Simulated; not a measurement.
# PrNi2Si2, PBE: a self-consistent calculation at fixed positions

Program: an electronic-structure code (development build), plane waves with its own PAW datasets. The cell is strained, with displaced atoms. It was generated, and needn't be a real material.

## Input

Lengths are in Å, energies in eV and positions fractional. Keys for the starting density, mixing and convergence are left out.

```yaml
crystal:
  lattice:
    - [-0.116671, 3.832222, -0.023537]
    - [3.992123, -0.116671, -0.010038]
    - [1.949667, 1.885775, -4.844296]
  atoms:
    - { symbol: Pr, position: [0.986567, 0.973465, 0.948917], spin: 2.0 }
    - { symbol: Ni, position: [0.719089, 0.176073, 0.520193], spin: 2.0 }
    - { symbol: Ni, position: [0.259288, 0.792445, 0.505585], spin: 2.0 }
    - { symbol: Si, position: [0.371417, 0.33248, 0.241867] }
    - { symbol: Si, position: [0.661583, 0.542849, 0.79754] }
kpoints:
  mp_grid: { grid: [5, 5, 4], shift: [0.0, 0.5, 0.0] }
magnetization:
  spin_polarized: true
  magnetic_field: 27.82
scf:
  occupations: { method: fermi_dirac }
hamiltonian:
  pseudopotentials: { kind: paw }
  xc: pbe
basis:
  ecutwfc: 420
```

## Result

- Free energy: -19887.4076 eV per cell, -3977.4815 eV per atom (its zero depends on the PAW datasets)
- Energy extrapolated to zero smearing: -19887.2783 eV per cell
- Valence electrons: 57
- k-points at the start of the run: 51
- Spin: collinear
- Total spin moment of the cell: about 1.8 μB

Electrons near each atom are the smooth valence density's integral over a sphere (radii in Å: Pr 1.40, Ni 1.38, Si 1.40). The spheres may overlap, only waves up to 11 Å⁻¹ are summed, and the values aren't ionic charges. The spin moments are the program's own, from other spheres that don't overlap.

| Atom | Electrons | Spin moment, μB |
|---|---|---|
| Pr 1 | 10.70 | 1.66 |
| Ni 2 | 18.05 | -0.02 |
| Ni 3 | 18.16 | -0.02 |
| Si 4 | 4.05 | -0.01 |
| Si 5 | 4.08 | 0.00 |

Long-wave Fourier components of the smooth valence density, as its integral over the cell times exp(-iG·r), in electrons:

| h k l | d, Å | Re | Im |
|---|---|---|---|
| 0 0 1 | 4.827 | -22.3 | 5.39 |
| 0 1 1 | 3.692 | -5.52 | 2.54 |
| 0 1 0 | 3.678 | 15.2 | 1.19 |
| 1 0 1 | 3.573 | 5.89 | 3.46 |
| 1 0 0 | 3.543 | 1.24 | 0.59 |
| 1 -1 0 | 2.847 | -19.1 | -0.60 |
| 1 1 1 | 2.682 | -17.8 | 0.76 |
| 0 1 2 | 2.511 | 10.1 | 2.64 |
| 0 1 -1 | 2.497 | -5.29 | -2.14 |
| 1 0 2 | 2.478 | 2.38 | 2.64 |
| 1 -1 1 | 2.458 | 27.4 | -1.90 |
| 1 0 -1 | 2.448 | 8.56 | -0.28 |
| 1 -1 -1 | 2.447 | 27.3 | -0.27 |
| 0 0 2 | 2.414 | 25.8 | -1.33 |

This state isn't known to be the ground state. An open f shell has many self-consistent states, and a run often ends in a higher one.
